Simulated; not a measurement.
# Ti2Pb2O6, PBE: a self-consistent calculation at fixed positions

Program: an electronic-structure code (development build), plane waves with its own PAW datasets. The cell matches entry 1525905 of the Crystallography Open Database, at 1.006 times its volume per atom.

## Input

Lengths are in Å, energies in eV and positions fractional. Keys for the starting density, mixing and convergence are left out.

```yaml
crystal:
  lattice:
    - [3.90822719, 3.90822719, 0.0]
    - [3.90822719, -3.90822719, 0.0]
    - [0.0, 0.0, 4.15943773]
  atoms:
    - { symbol: Ti, position: [0.0, 0.0, 0.0337] }
    - { symbol: Ti, position: [0.5, 0.5, 0.0337] }
    - { symbol: Pb, position: [0.0, 0.5, 0.5] }
    - { symbol: Pb, position: [0.5, 0.0, 0.5] }
    - { symbol: O, position: [0.0, 0.0, 0.6088] }
    - { symbol: O, position: [0.5, 0.5, 0.6088] }
    - { symbol: O, position: [0.25, 0.25, 0.1123] }
    - { symbol: O, position: [0.75, 0.75, 0.1123] }
    - { symbol: O, position: [0.25, 0.75, 0.1123] }
    - { symbol: O, position: [0.75, 0.25, 0.1123] }
kpoints:
  mp_grid: { grid: [3, 3, 4], shift: [0.0, 0.0, 0.5] }
magnetization:
  spin_polarized: false
scf:
  occupations: { method: fermi_dirac, width: 0.115 }
hamiltonian:
  pseudopotentials: { kind: paw }
  xc: pbe
basis:
  ecutwfc: 420
```

## Result

- Free energy: -32224.9285 eV per cell, -3222.4929 eV per atom (its zero depends on the PAW datasets)
- Energy extrapolated to zero smearing: -32224.9285 eV per cell
- Valence electrons: 88
- k-points at the start of the run: 6
- Spin: not polarised

Electrons near each atom are the smooth valence density's integral over a sphere (radii in Å: Ti 1.40, Pb 1.40, O 0.95). The spheres may overlap, only waves up to 11 Å⁻¹ are summed, and the values aren't ionic charges.

| Atom | Electrons |
|---|---|
| Ti 1 | 12.02 |
| Ti 2 | 12.02 |
| Pb 3 | 11.83 |
| Pb 4 | 11.83 |
| O 5 | 5.69 |
| O 6 | 5.69 |
| O 7 | 5.70 |
| O 8 | 5.70 |
| O 9 | 5.70 |
| O 10 | 5.70 |

Long-wave Fourier components of the smooth valence density, as its integral over the cell times exp(-iG·r), in electrons:

| h k l | d, Å | Re | Im |
|---|---|---|---|
| 0 0 1 | 4.159 | 5.74 | -10.5 |
| 1 -1 0 | 3.908 | 8.68 | 0.00 |
| 1 1 0 | 3.908 | 8.68 | 0.00 |
| 1 1 1 | 2.848 | 20.9 | 2.59 |
| 1 1 -1 | 2.848 | 20.9 | -2.59 |
| 1 -1 1 | 2.848 | 20.9 | 2.59 |
| 1 -1 -1 | 2.848 | 20.9 | -2.59 |
| 0 2 0 | 2.764 | 18.5 | 0.00 |
| 2 0 0 | 2.764 | 18.5 | 0.00 |
| 0 2 1 | 2.302 | -16.3 | 11.7 |
| 0 2 -1 | 2.302 | -16.3 | -11.7 |
| 2 0 1 | 2.302 | -16.3 | 11.7 |
| 2 0 -1 | 2.302 | -16.3 | -11.7 |
| 0 0 2 | 2.080 | 21.6 | -23.1 |

This state isn't known to be the ground state.
